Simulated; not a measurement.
# NbPb2, r2SCAN: a self-consistent calculation at fixed positions

Program: an electronic-structure code (development build), plane waves with its own PAW datasets. The cell is a known structure type with other elements put in, at an estimated volume. It was generated, and needn't be a real material.

## Input

Lengths are in Å, energies in eV and positions fractional. Keys for the starting density, mixing and convergence are left out.

```yaml
crystal:
  lattice:
    - [0.0, 3.194982, 3.194982]
    - [3.194982, 0.0, 3.194982]
    - [3.194982, 3.194982, 0.0]
  atoms:
    - { symbol: Nb, position: [0.0, 0.0, 0.0] }
    - { symbol: Pb, position: [0.25, 0.25, 0.25] }
    - { symbol: Pb, position: [0.75, 0.75, 0.75] }
kpoints:
  mp_grid: { grid: [5, 5, 5], shift: [0.0, 0.0, 0.0] }
magnetization:
  spin_polarized: false
scf:
  occupations: { method: fermi_dirac }
  lower_state_search: "off"
hamiltonian:
  pseudopotentials: { kind: paw }
  xc: r2scan
basis:
  ecutwfc: 500
```

## Result

- Free energy: -28401.9446 eV per cell, -9467.3149 eV per atom (its zero depends on the PAW datasets)
- Energy extrapolated to zero smearing: -28401.8718 eV per cell
- Valence electrons: 41
- k-points at the start of the run: 10
- Spin: not polarised

Electrons near each atom are the smooth valence density's integral over a sphere (radii in Å: Nb 1.40, Pb 1.40). The spheres may overlap, only waves up to 11 Å⁻¹ are summed, and the values aren't ionic charges.

| Atom | Electrons |
|---|---|
| Nb 1 | 11.71 |
| Pb 2 | 12.41 |
| Pb 3 | 12.41 |

Long-wave Fourier components of the smooth valence density, as its integral over the cell times exp(-iG·r), in electrons:

| h k l | d, Å | Re | Im |
|---|---|---|---|
| 0 0 1 | 3.689 | 8.34 | 0.00 |
| 0 1 0 | 3.689 | 8.34 | 0.00 |
| 1 0 0 | 3.689 | 8.34 | 0.00 |
| 1 1 1 | 3.689 | 8.34 | 0.00 |
| 0 1 1 | 3.195 | -8.70 | 0.00 |
| 1 0 1 | 3.195 | -8.70 | 0.00 |
| 1 1 0 | 3.195 | -8.70 | 0.00 |
| 0 1 -1 | 2.259 | 15.1 | 0.00 |
| 1 0 -1 | 2.259 | 15.1 | 0.00 |
| 1 1 2 | 2.259 | 15.1 | 0.00 |
| 1 2 1 | 2.259 | 15.1 | 0.00 |
| 1 -1 0 | 2.259 | 15.1 | 0.00 |
| 2 1 1 | 2.259 | 15.1 | 0.00 |
| 0 1 2 | 1.927 | 3.41 | 0.00 |

This state isn't known to be the ground state.
